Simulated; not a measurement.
# In2P4, r2SCAN: a self-consistent calculation at fixed positions

Program: an electronic-structure code (development build), plane waves with its own PAW datasets. The cell is a known structure type with other elements put in, at an estimated volume. It was generated, and needn't be a real material.

## Input

Lengths are in Å, energies in eV and positions fractional. Keys for the starting density, mixing and convergence are left out.

```yaml
crystal:
  lattice:
    - [5.465187, 0.0, 0.0]
    - [0.0, 6.251411, 0.0]
    - [0.0, 0.0, 3.042589]
  atoms:
    - { symbol: In, position: [0.0, 0.0, 0.0] }
    - { symbol: In, position: [0.5, 0.5, 0.5] }
    - { symbol: P, position: [0.1701, 0.3671, 0.0] }
    - { symbol: P, position: [0.8299, 0.6329, 0.0] }
    - { symbol: P, position: [0.6701, 0.1329, 0.5] }
    - { symbol: P, position: [0.3299, 0.8671, 0.5] }
kpoints:
  mp_grid: { grid: [4, 3, 6], shift: [0.0, 0.0, 0.5] }
magnetization:
  spin_polarized: false
scf:
  occupations: { method: fermi_dirac, width: 0.1014 }
  lower_state_search: "off"
hamiltonian:
  pseudopotentials: { kind: paw }
  xc: r2scan
basis:
  ecutwfc: 500
```

## Result

- Free energy: -14256.8310 eV per cell, -2376.1385 eV per atom (its zero depends on the PAW datasets)
- Energy extrapolated to zero smearing: -14256.8130 eV per cell
- Valence electrons: 46
- k-points at the start of the run: 18
- Spin: not polarised

Electrons near each atom are the smooth valence density's integral over a sphere (radii in Å: In 1.40, P 1.39). The spheres may overlap, only waves up to 11 Å⁻¹ are summed, and the values aren't ionic charges.

| Atom | Electrons |
|---|---|
| In 1 | 11.92 |
| In 2 | 11.92 |
| P 3 | 4.60 |
| P 4 | 4.60 |
| P 5 | 4.60 |
| P 6 | 4.60 |

Long-wave Fourier components of the smooth valence density, as its integral over the cell times exp(-iG·r), in electrons:

| h k l | d, Å | Re | Im |
|---|---|---|---|
| 1 1 0 | 4.114 | 15.1 | 0.00 |
| 1 -1 0 | 4.114 | 15.1 | 0.00 |
| 0 2 0 | 3.126 | 14.8 | 0.00 |
| 0 1 1 | 2.736 | 10.2 | 0.00 |
| 0 1 -1 | 2.736 | 10.2 | 0.00 |
| 2 0 0 | 2.733 | 10.7 | 0.00 |
| 1 2 0 | 2.713 | 4.91 | 0.00 |
| 1 -2 0 | 2.713 | -4.91 | 0.00 |
| 1 0 1 | 2.658 | 16.0 | 0.00 |
| 1 0 -1 | 2.658 | 16.0 | 0.00 |
| 2 1 0 | 2.504 | -2.80 | 0.00 |
| 2 -1 0 | 2.504 | 2.80 | 0.00 |
| 1 1 1 | 2.446 | -2.53 | 0.00 |
| 1 1 -1 | 2.446 | -2.53 | 0.00 |

This state isn't known to be the ground state.
